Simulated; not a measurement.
# Bi2O4Br2Sr2, r2SCAN with spin-orbit coupling: a self-consistent calculation at fixed positions

Program: an electronic-structure code (development build), plane waves with its own PAW datasets. The cell matches entry 1533333 of the Crystallography Open Database, at 1.038 times its volume per atom.

## Input

Lengths are in Å, energies in eV and positions fractional. Keys for the starting density, mixing and convergence are left out.

```yaml
crystal:
  lattice:
    - [5.839697, 0.0, 0.0]
    - [2.919849, -6.492456, 0.0]
    - [0.0, 0.0, -5.716577]
  atoms:
    - { symbol: Bi, position: [0.0796, 0.8408, 0.75] }
    - { symbol: Bi, position: [0.9204, 0.1592, 0.25] }
    - { symbol: O, position: [0.247, 0.0, 0.0] }
    - { symbol: O, position: [0.753, 0.0, 0.5] }
    - { symbol: O, position: [0.753, 0.0, 0.0] }
    - { symbol: O, position: [0.247, 0.0, 0.5] }
    - { symbol: Br, position: [0.7456, 0.5088, 0.75] }
    - { symbol: Br, position: [0.2544, 0.4912, 0.25] }
    - { symbol: Sr, position: [0.3943, 0.2114, 0.75] }
    - { symbol: Sr, position: [0.6057, 0.7886, 0.25] }
kpoints:
  mp_grid: { grid: [4, 3, 3], shift: [0.0, 0.0, 0.5] }
magnetization:
  noncollinear: true
  spin_orbit: true
scf:
  occupations: { method: fermi_dirac }
hamiltonian:
  pseudopotentials: { kind: paw_fr }
  xc: r2scan
basis:
  ecutwfc: 500
```

## Result

- Free energy: -39719.2633 eV per cell, -3971.9263 eV per atom (its zero depends on the PAW datasets)
- Energy extrapolated to zero smearing: -39719.2633 eV per cell
- Valence electrons: 88
- k-points at the start of the run: 14
- Spin: spinor wavefunctions, with every site's spin moment under 0.01 μB

Electrons near each atom are the smooth valence density's integral over a sphere (radii in Å: Bi 1.40, O 0.95, Br 1.40, Sr 1.40). The spheres may overlap, only waves up to 11 Å⁻¹ are summed, and the values aren't ionic charges.

| Atom | Electrons |
|---|---|
| Bi 1 | 12.70 |
| Bi 2 | 12.70 |
| O 3 | 5.66 |
| O 4 | 5.66 |
| O 5 | 5.66 |
| O 6 | 5.66 |
| Br 7 | 6.11 |
| Br 8 | 6.11 |
| Sr 9 | 8.06 |
| Sr 10 | 8.06 |

Long-wave Fourier components of the smooth valence density, as the integral over the cell of the density times exp(-iG·r), in electrons:

| h k l | d, Å | Re | Im |
|---|---|---|---|
| 0 1 0 | 6.492 | 28.9 | 0.00 |
| 1 0 0 | 5.326 | 8.98 | 0.00 |
| 1 1 0 | 5.326 | 8.98 | 0.00 |
| 0 1 1 | 4.290 | -5.59 | 0.00 |
| 0 1 -1 | 4.290 | 5.59 | 0.00 |
| 1 0 1 | 3.897 | 8.39 | 0.00 |
| 1 0 -1 | 3.897 | -8.39 | 0.00 |
| 1 1 1 | 3.897 | -8.39 | 0.00 |
| 1 1 -1 | 3.897 | 8.39 | 0.00 |
| 1 2 0 | 3.477 | 6.43 | 0.00 |
| 1 -1 0 | 3.477 | 6.43 | 0.00 |
| 0 2 0 | 3.246 | 9.44 | 0.00 |
| 1 2 1 | 2.971 | -29.6 | 0.00 |
| 1 2 -1 | 2.971 | 29.6 | 0.00 |

This state isn't known to be the ground state.
